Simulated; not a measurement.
# TlRb2NaF6, PBE: a self-consistent calculation at fixed positions

Program: an electronic-structure code (development build), plane waves with its own PAW datasets. The cell is a known structure type with other elements put in, at an estimated volume. It was generated, and needn't be a real material.

## Input

Lengths are in Å, energies in eV and positions fractional. Keys for the starting density, mixing and convergence are left out.

```yaml
crystal:
  lattice:
    - [0.0, 4.431123, 4.431123]
    - [4.431123, 0.0, 4.431123]
    - [4.431123, 4.431123, 0.0]
  atoms:
    - { symbol: Tl, position: [0.0, 0.0, 0.0] }
    - { symbol: Rb, position: [0.25, 0.25, 0.25] }
    - { symbol: Rb, position: [0.75, 0.75, 0.75] }
    - { symbol: Na, position: [0.5, 0.5, 0.5] }
    - { symbol: F, position: [0.76, 0.24, 0.24] }
    - { symbol: F, position: [0.24, 0.76, 0.24] }
    - { symbol: F, position: [0.24, 0.76, 0.76] }
    - { symbol: F, position: [0.76, 0.24, 0.76] }
    - { symbol: F, position: [0.24, 0.24, 0.76] }
    - { symbol: F, position: [0.76, 0.76, 0.24] }
kpoints:
  mp_grid: { grid: [4, 4, 4], shift: [0.0, 0.0, 0.0] }
magnetization:
  spin_polarized: false
scf:
  occupations: { method: cold, width: 0.0931 }
  lower_state_search: "off"
hamiltonian:
  pseudopotentials: { kind: paw }
  xc: pbe
basis:
  ecutwfc: 420
```

## Result

- Free energy: -24323.0328 eV per cell, -2432.3033 eV per atom (its zero depends on the PAW datasets)
- Energy extrapolated to zero smearing: -24323.0328 eV per cell
- Valence electrons: 82
- k-points at the start of the run: 8
- Spin: not polarised

Electrons near each atom are the smooth valence density's integral over a sphere (radii in Å: Tl 1.40, Rb 1.40, Na 1.40, F 0.96). The spheres may overlap, only waves up to 11 Å⁻¹ are summed, and the values aren't ionic charges.

| Atom | Electrons |
|---|---|
| Tl 1 | 11.45 |
| Rb 2 | 7.45 |
| Rb 3 | 7.45 |
| Na 4 | 8.40 |
| F 5 | 6.69 |
| F 6 | 6.69 |
| F 7 | 6.69 |
| F 8 | 6.69 |
| F 9 | 6.69 |
| F 10 | 6.69 |

Long-wave Fourier components of the smooth valence density, as the integral over the cell of the density times exp(-iG·r), in electrons:

| h k l | d, Å | Re | Im |
|---|---|---|---|
| 0 0 1 | 5.117 | 4.58 | 0.00 |
| 0 1 0 | 5.117 | 4.58 | 0.00 |
| 1 0 0 | 5.117 | 4.58 | 0.00 |
| 1 1 1 | 5.117 | 4.58 | 0.00 |
| 0 1 1 | 4.431 | 17.6 | 0.00 |
| 1 0 1 | 4.431 | 17.6 | 0.00 |
| 1 1 0 | 4.431 | 17.6 | 0.00 |
| 0 1 -1 | 3.133 | 11.6 | 0.00 |
| 1 0 -1 | 3.133 | 11.6 | 0.00 |
| 1 1 2 | 3.133 | 11.6 | 0.00 |
| 1 -1 0 | 3.133 | 11.6 | 0.00 |
| 1 2 1 | 3.133 | 11.6 | 0.00 |
| 2 1 1 | 3.133 | 11.6 | 0.00 |
| 0 1 2 | 2.672 | -0.89 | 0.00 |

This state isn't known to be the ground state.
